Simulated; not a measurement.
# W2Al2B2, HSE06: a self-consistent calculation at fixed positions

Program: an electronic-structure code (development build), plane waves with its own PAW datasets. The cell matches entry 4343329 of the Crystallography Open Database, at 1.048 times its volume per atom.

## Input

Lengths are in Å, energies in eV and positions fractional. Keys for the starting density, mixing and convergence are left out.

```yaml
crystal:
  lattice:
    - [3.251504, 0.0, 0.0]
    - [1.625752, -7.061328, 0.0]
    - [0.0, 0.0, -3.150352]
  atoms:
    - { symbol: W, position: [0.91002, 0.17996, 0.75], spin: 1.0 }
    - { symbol: W, position: [0.08998, 0.82004, 0.25], spin: 1.0 }
    - { symbol: Al, position: [0.30058, 0.39884, 0.25] }
    - { symbol: Al, position: [0.69942, 0.60116, 0.75] }
    - { symbol: B, position: [0.4645, 0.071, 0.25] }
    - { symbol: B, position: [0.5355, 0.929, 0.75] }
kpoints:
  mp_grid: { grid: [6, 3, 6], shift: [0, 0, 0] }
magnetization:
  spin_polarized: true
scf:
  occupations: { method: fermi_dirac, width: 0.025 }
hamiltonian:
  pseudopotentials: { kind: paw }
  xc: hse06
basis:
  ecutwfc: 420
```

## Result

- Free energy: -22161.1378 eV per cell, -3693.5230 eV per atom (its zero depends on the PAW datasets)
- Energy extrapolated to zero smearing: -22161.1370 eV per cell
- Valence electrons: 40
- k-points at the start of the run: 40
- Spin: collinear, with every site's spin moment under 0.01 μB

Electrons near each atom are the smooth valence density's integral over a sphere (radii in Å: W 1.40, Al 1.40, B 1.15). The spheres may overlap, only waves up to 11 Å⁻¹ are summed, and the values aren't ionic charges.

| Atom | Electrons |
|---|---|
| W 1 | 12.65 |
| W 2 | 12.65 |
| Al 3 | 2.50 |
| Al 4 | 2.50 |
| B 5 | 3.21 |
| B 6 | 3.21 |

Long-wave Fourier components of the smooth valence density, as its integral over the cell times exp(-iG·r), in electrons:

| h k l | d, Å | Re | Im |
|---|---|---|---|
| 0 1 0 | 7.061 | 11.5 | 0.00 |
| 0 2 0 | 3.531 | -8.41 | 0.00 |
| 1 0 0 | 3.169 | 9.88 | 0.00 |
| 1 1 0 | 3.169 | 9.88 | 0.00 |
| 0 1 1 | 2.877 | 11.0 | 0.00 |
| 0 1 -1 | 2.877 | -11.0 | 0.00 |
| 1 2 0 | 2.675 | -2.93 | 0.00 |
| 1 -1 0 | 2.675 | -2.93 | 0.00 |
| 0 3 0 | 2.354 | -9.51 | 0.00 |
| 0 2 1 | 2.351 | 6.71 | 0.00 |
| 0 2 -1 | 2.351 | -6.71 | 0.00 |
| 1 0 1 | 2.234 | -5.39 | 0.00 |
| 1 0 -1 | 2.234 | 5.39 | 0.00 |
| 1 1 1 | 2.234 | 5.39 | 0.00 |

This state isn't known to be the ground state.
